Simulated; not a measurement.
# Sm2Ni4, LDA with spin-orbit coupling: a self-consistent calculation at fixed positions

Program: an electronic-structure code (development build), plane waves with its own PAW datasets. The cell is a known structure type with other elements put in, at an estimated volume. It was generated, and needn't be a real material.

## Input

Lengths are in Å, energies in eV and positions fractional. Keys for the starting density, mixing and convergence are left out.

```yaml
crystal:
  lattice:
    - [0.0, 3.57669699, 3.57669699]
    - [3.57669699, 0.0, 3.57669699]
    - [3.57669699, 3.57669699, 0.0]
  atoms:
    - { symbol: Sm, position: [0.0, 0.0, 0.0], spin: 5, spin_axis: [-0.78172, 0.42367, -0.45762] }
    - { symbol: Sm, position: [0.25, 0.25, 0.25], spin: 5, spin_axis: [-0.78172, 0.42367, -0.45762] }
    - { symbol: Ni, position: [0.625, 0.625, 0.625], spin: 2, spin_axis: [-0.78172, 0.42367, -0.45762] }
    - { symbol: Ni, position: [0.125, 0.625, 0.625], spin: 2, spin_axis: [-0.78172, 0.42367, -0.45762] }
    - { symbol: Ni, position: [0.625, 0.625, 0.125], spin: 2, spin_axis: [-0.78172, 0.42367, -0.45762] }
    - { symbol: Ni, position: [0.625, 0.125, 0.625], spin: 2, spin_axis: [-0.78172, 0.42367, -0.45762] }
kpoints:
  mp_grid: { grid: [4, 4, 4], shift: [0.0, 0.0, 0.0] }
magnetization:
  noncollinear: true
  spin_orbit: true
scf:
  occupations: { method: methfessel_paxton, width: 0.0622 }
hamiltonian:
  pseudopotentials: { kind: paw_fr }
  xc: lda
basis:
  ecutwfc: 420
```

## Result

- Free energy: -39209.9011 eV per cell, -6534.9835 eV per atom (its zero depends on the PAW datasets)
- Energy extrapolated to zero smearing: -39209.8995 eV per cell
- Valence electrons: 104
- k-points at the start of the run: 36
- Spin: spinor wavefunctions
- Total spin moment of the cell: about (-6.1, 6.1, -6.2) μB

Electrons near each atom are the smooth valence density's integral over a sphere (radii in Å: Sm 1.40, Ni 1.38). The spheres may overlap, only waves up to 11 Å⁻¹ are summed, and the values aren't ionic charges. The spin moments are the program's own, under a smooth weight round each atom that overlaps its neighbours', so an atom can show some of a neighbour's spin and they needn't add up to the total.

| Atom | Electrons | Spin moment (x, y, z), μB |
|---|---|---|
| Sm 1 | 13.94 | -2.95, 2.97, -3.00 |
| Sm 2 | 13.94 | -2.95, 2.97, -3.00 |
| Ni 3 | 17.81 | 0.10, -0.10, 0.10 |
| Ni 4 | 17.81 | 0.10, -0.10, 0.10 |
| Ni 5 | 17.81 | 0.10, -0.10, 0.10 |
| Ni 6 | 17.81 | 0.10, -0.10, 0.10 |

Long-wave Fourier components of the smooth valence density, as its integral over the cell times exp(-iG·r), in electrons:

| h k l | d, Å | Re | Im |
|---|---|---|---|
| 0 0 1 | 4.130 | -10.6 | 10.6 |
| 0 1 0 | 4.130 | -10.6 | 10.6 |
| 1 0 0 | 4.130 | -10.6 | 10.6 |
| 1 1 1 | 4.130 | -10.6 | -10.6 |
| 0 1 -1 | 2.529 | 14.4 | 0.00 |
| 1 0 -1 | 2.529 | 14.4 | 0.00 |
| 1 1 2 | 2.529 | 14.4 | 0.00 |
| 1 2 1 | 2.529 | 14.4 | 0.00 |
| 1 -1 0 | 2.529 | 14.4 | 0.00 |
| 2 1 1 | 2.529 | 14.4 | 0.00 |
| 0 1 2 | 2.157 | 21.5 | 21.5 |
| 0 2 1 | 2.157 | 21.5 | 21.5 |
| 1 0 2 | 2.157 | 21.5 | 21.5 |
| 1 1 -1 | 2.157 | 21.5 | -21.5 |

This state isn't known to be the ground state. An open f shell has many self-consistent states, and a run often ends in a higher one.
